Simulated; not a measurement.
# Pr2Co2AlC, PBE: a self-consistent calculation at fixed positions

Program: an electronic-structure code (development build), plane waves with its own PAW datasets. The cell matches entry 7713550 of the Crystallography Open Database, at 0.993 times its volume per atom.

## Input

Lengths are in Å, energies in eV and positions fractional. Keys for the starting density, mixing and convergence are left out.

```yaml
crystal:
  lattice:
    - [-2.059301, 3.0499, 4.410864]
    - [4.118602, 0.0, 0.0]
    - [2.059301, 3.0499, -4.410864]
  atoms:
    - { symbol: Pr, position: [0.19019, 0.69019, 0.80981] }
    - { symbol: Pr, position: [0.80981, 0.30981, 0.19019] }
    - { symbol: Co, position: [0.29263, 0.0, 0.29263] }
    - { symbol: Co, position: [0.70737, 0.0, 0.70737] }
    - { symbol: Al, position: [0.5, 0.5, 0.5] }
    - { symbol: C, position: [0.0, 0.0, 0.0] }
kpoints:
  mp_grid: { grid: [4, 5, 4], shift: [0.0, 0.0, 0.0] }
magnetization:
  spin_polarized: false
scf:
  occupations: { method: fermi_dirac }
  lower_state_search: "off"
hamiltonian:
  pseudopotentials: { kind: paw }
  xc: pbe
basis:
  ecutwfc: 420
```

## Result

- Free energy: -24911.0264 eV per cell, -4151.8377 eV per atom (its zero depends on the PAW datasets)
- Energy extrapolated to zero smearing: -24910.5657 eV per cell
- Valence electrons: 67
- k-points at the start of the run: 27
- Spin: not polarised

Electrons near each atom are the smooth valence density's integral over a sphere (radii in Å: Pr 1.40, Co 1.39, Al 1.40, C 1.06). The spheres may overlap, only waves up to 11 Å⁻¹ are summed, and the values aren't ionic charges.

| Atom | Electrons |
|---|---|
| Pr 1 | 10.44 |
| Pr 2 | 10.44 |
| Co 3 | 17.20 |
| Co 4 | 17.20 |
| Al 5 | 2.31 |
| C 6 | 3.97 |

Long-wave Fourier components of the smooth valence density, as its integral over the cell times exp(-iG·r), in electrons:

| h k l | d, Å | Re | Im |
|---|---|---|---|
| 0 0 1 | 5.017 | 0.37 | 0.00 |
| 1 0 0 | 5.017 | 0.37 | 0.00 |
| 1 0 -1 | 4.411 | 21.7 | 0.00 |
| 0 1 0 | 3.732 | 24.3 | 0.00 |
| 1 -1 -1 | 3.732 | 24.3 | 0.00 |
| 0 1 1 | 3.413 | -16.8 | 0.00 |
| 1 -1 0 | 3.413 | -16.8 | 0.00 |
| 1 0 1 | 3.050 | -7.44 | 0.00 |
| 2 -1 -1 | 2.700 | 3.03 | 0.00 |
| 0 1 -1 | 2.700 | 3.03 | 0.00 |
| 1 1 0 | 2.700 | 3.03 | 0.00 |
| 1 -1 -2 | 2.700 | 3.03 | 0.00 |
| 2 0 -1 | 2.649 | -12.7 | 0.00 |
| 1 0 -2 | 2.649 | -12.7 | 0.00 |

This state isn't known to be the ground state.
